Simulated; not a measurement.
# Eu2C4, r2SCAN: a self-consistent calculation at fixed positions

Program: an electronic-structure code (development build), plane waves with its own PAW datasets. The cell matches entry 4324731 of the Crystallography Open Database, at 1.002 times its volume per atom.

## Input

Lengths are in Å, energies in eV and positions fractional. Keys for the starting density, mixing and convergence are left out.

```yaml
crystal:
  lattice:
    - [-4.15287333, 4.15287333, 6.63190049]
    - [2.07643667, -2.07643667, 3.31595024]
    - [2.07643667, 2.07643667, -3.31595024]
  atoms:
    - { symbol: Eu, position: [0.0, 0.0, 0.0] }
    - { symbol: Eu, position: [0.5, 0.0, 0.0] }
    - { symbol: C, position: [0.206, 0.412, 0.0] }
    - { symbol: C, position: [0.706, 0.412, 0.0] }
    - { symbol: C, position: [0.294, 0.588, 0.0] }
    - { symbol: C, position: [0.794, 0.588, 0.0] }
kpoints:
  mp_grid: { grid: [3, 5, 6], shift: [0.5, 0.0, 0.0] }
magnetization:
  spin_polarized: true
scf:
  occupations: { method: fermi_dirac }
hamiltonian:
  pseudopotentials: { kind: paw }
  xc: r2scan
basis:
  ecutwfc: 500
```

## Result

- Free energy: -18567.1778 eV per cell, -3094.5296 eV per atom (its zero depends on the PAW datasets)
- Energy extrapolated to zero smearing: -18567.1223 eV per cell
- Valence electrons: 50
- k-points at the start of the run: 46
- Spin: collinear
- Total spin moment of the cell: about 13.8 μB

Electrons near each atom are the smooth valence density's integral over a sphere (radii in Å: Eu 1.40, C 1.06). The spheres may overlap, only waves up to 11 Å⁻¹ are summed, and the values aren't ionic charges. The spin moments are the program's own, from other spheres that don't overlap.

| Atom | Electrons | Spin moment, μB |
|---|---|---|
| Eu 1 | 14.70 | 6.71 |
| Eu 2 | 14.70 | 6.71 |
| C 3 | 4.46 | -0.01 |
| C 4 | 4.46 | -0.01 |
| C 5 | 4.46 | -0.01 |
| C 6 | 4.46 | -0.01 |

Long-wave Fourier components of the smooth valence density, as its integral over the cell times exp(-iG·r), in electrons:

| h k l | d, Å | Re | Im |
|---|---|---|---|
| 2 0 -1 | 3.520 | 12.6 | 0.00 |
| 0 1 0 | 3.520 | 12.6 | 0.00 |
| 2 0 0 | 3.520 | 12.6 | 0.00 |
| 0 1 -1 | 3.520 | 12.6 | 0.00 |
| 2 1 -1 | 3.316 | 25.4 | 0.00 |
| 0 0 1 | 2.937 | 28.8 | 0.00 |
| 2 -1 0 | 2.937 | 28.8 | 0.00 |
| 2 1 0 | 2.198 | 16.6 | 0.00 |
| 4 0 -1 | 2.198 | 16.6 | 0.00 |
| 0 2 -1 | 2.198 | 16.6 | 0.00 |
| 2 1 -2 | 2.198 | 16.6 | 0.00 |
| 2 -1 -1 | 2.076 | 18.3 | 0.00 |
| 2 -1 1 | 2.076 | 18.3 | 0.00 |
| 2 2 -1 | 1.951 | 11.8 | 0.00 |

This state isn't known to be the ground state.
